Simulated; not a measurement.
# SrFeO2, HSE06: a self-consistent calculation at fixed positions

Program: an electronic-structure code (development build), plane waves with its own PAW datasets. The cell is strained, with displaced atoms. It was generated, and needn't be a real material.

## Input

Lengths are in Å, energies in eV and positions fractional. Keys for the starting density, mixing and convergence are left out.

```yaml
crystal:
  lattice:
    - [3.946246, 0.009574, 0.004911]
    - [0.009574, 3.949145, 0.010347]
    - [0.004276, 0.009008, 3.425656]
  atoms:
    - { symbol: Sr, position: [0.491366, 0.505505, 0.525151] }
    - { symbol: Fe, position: [0.024133, 0.997909, 0.970219], spin: 4.0 }
    - { symbol: O, position: [0.522243, 0.919313, 0.966956] }
    - { symbol: O, position: [0.966873, 0.465583, 0.068511] }
kpoints:
  mp_grid: { grid: [2, 2, 2], shift: [0, 0, 0] }
magnetization:
  spin_polarized: true
scf:
  occupations: { method: methfessel_paxton, width: 0.1475 }
hamiltonian:
  pseudopotentials: { kind: paw }
  xc: hse06
basis:
  ecutwfc: 420
```

## Result

The hybrid ran on the mesh above. Its free energy and density were then corrected to a 5×5×5 mesh, by adding the change that a PBE run showed between the two meshes.

- Free energy: -9163.0700 eV per cell, -2290.7675 eV per atom (its zero depends on the PAW datasets)
- Valence electrons: 38
- k-points at the start of the run: 8
- Spin: collinear
- Total spin moment of the cell: about 3.9 μB

Electrons near each atom are the smooth valence density's integral over a sphere (radii in Å: Sr 1.40, Fe 1.40, O 0.95). The spheres may overlap, only waves up to 11 Å⁻¹ are summed, and the values aren't ionic charges. The spin moments are the program's own, from other spheres that don't overlap.

| Atom | Electrons | Spin moment, μB |
|---|---|---|
| Sr 1 | 8.24 | 0.00 |
| Fe 2 | 15.74 | 3.26 |
| O 3 | 5.78 | 0.12 |
| O 4 | 5.75 | 0.14 |

Long-wave Fourier components of the smooth valence density, as its integral over the cell times exp(-iG·r), in electrons:

| h k l | d, Å | Re | Im |
|---|---|---|---|
| 0 1 0 | 3.949 | 6.08 | 1.77 |
| 1 0 0 | 3.946 | 6.44 | -0.47 |
| 0 0 1 | 3.426 | 15.8 | 2.02 |
| 1 1 0 | 2.798 | 7.05 | -4.82 |
| 1 -1 0 | 2.785 | 7.16 | 1.28 |
| 0 1 1 | 2.594 | 13.0 | 4.90 |
| 1 0 1 | 2.590 | 14.0 | -1.24 |
| 1 0 -1 | 2.584 | 12.9 | 1.23 |
| 0 1 -1 | 2.581 | 14.5 | -2.56 |
| 1 1 1 | 2.173 | 0.05 | -1.04 |
| 1 -1 -1 | 2.163 | 0.49 | -2.62 |
| 1 1 -1 | 2.161 | 0.24 | -6.47 |
| 1 -1 1 | 2.159 | 0.10 | 3.25 |
| 0 2 0 | 1.974 | 15.0 | 3.88 |

This state isn't known to be the ground state. A hybrid can settle in a wrong state on a partly filled d or f shell, so these values are doubtful.
